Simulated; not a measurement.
# Ag2S2, PBE: a self-consistent calculation at fixed positions

Program: an electronic-structure code (development build), plane waves with its own PAW datasets. The cell is a known structure type with other elements put in, at an estimated volume. It was generated, and needn't be a real material.

## Input

Lengths are in Å, energies in eV and positions fractional. Keys for the starting density, mixing and convergence are left out.

```yaml
crystal:
  lattice:
    - [2.031903, 3.519357, 0.0]
    - [-2.031903, 3.519357, 0.0]
    - [0.0, 0.0, 6.626491]
  atoms:
    - { symbol: Ag, position: [0.33333, 0.33334, 0.0] }
    - { symbol: Ag, position: [0.66666, 0.66667, 0.5] }
    - { symbol: S, position: [0.33333, 0.33334, 0.37679] }
    - { symbol: S, position: [0.66666, 0.66667, 0.87679] }
kpoints:
  mp_grid: { grid: [5, 5, 3], shift: [0.0, 0.0, 0.5] }
magnetization:
  spin_polarized: false
scf:
  occupations: { method: cold, width: 0.0887 }
  lower_state_search: "off"
hamiltonian:
  pseudopotentials: { kind: paw }
  xc: pbe
basis:
  ecutwfc: 420
```

## Result

- Free energy: -16984.6021 eV per cell, -4246.1505 eV per atom (its zero depends on the PAW datasets)
- Energy extrapolated to zero smearing: -16984.6024 eV per cell
- Valence electrons: 50
- k-points at the start of the run: 10
- Spin: not polarised

Electrons near each atom are the smooth valence density's integral over a sphere (radii in Å: Ag 1.40, S 1.32). The spheres may overlap, only waves up to 11 Å⁻¹ are summed, and the values aren't ionic charges.

| Atom | Electrons |
|---|---|
| Ag 1 | 18.07 |
| Ag 2 | 18.07 |
| S 3 | 5.26 |
| S 4 | 5.26 |

Long-wave Fourier components of the smooth valence density, as its integral over the cell times exp(-iG·r), in electrons:

| h k l | d, Å | Re | Im |
|---|---|---|---|
| 0 1 0 | 3.519 | -17.2 | 0.00 |
| 1 0 0 | 3.519 | -17.2 | 0.00 |
| 1 1 0 | 3.519 | -17.2 | 0.00 |
| 0 0 2 | 3.313 | 27.0 | 6.01 |
| 0 1 1 | 3.108 | -3.30 | -19.0 |
| 0 1 -1 | 3.108 | 3.30 | -19.0 |
| 1 0 1 | 3.108 | -3.30 | -19.0 |
| 1 0 -1 | 3.108 | 3.30 | -19.0 |
| 1 1 1 | 3.108 | 3.30 | 19.0 |
| 1 1 -1 | 3.108 | -3.30 | 19.0 |
| 0 1 2 | 2.412 | -10.5 | -1.56 |
| 0 1 -2 | 2.412 | -10.5 | 1.56 |
| 1 0 2 | 2.412 | -10.5 | -1.56 |
| 1 0 -2 | 2.412 | -10.5 | 1.56 |

This state isn't known to be the ground state.
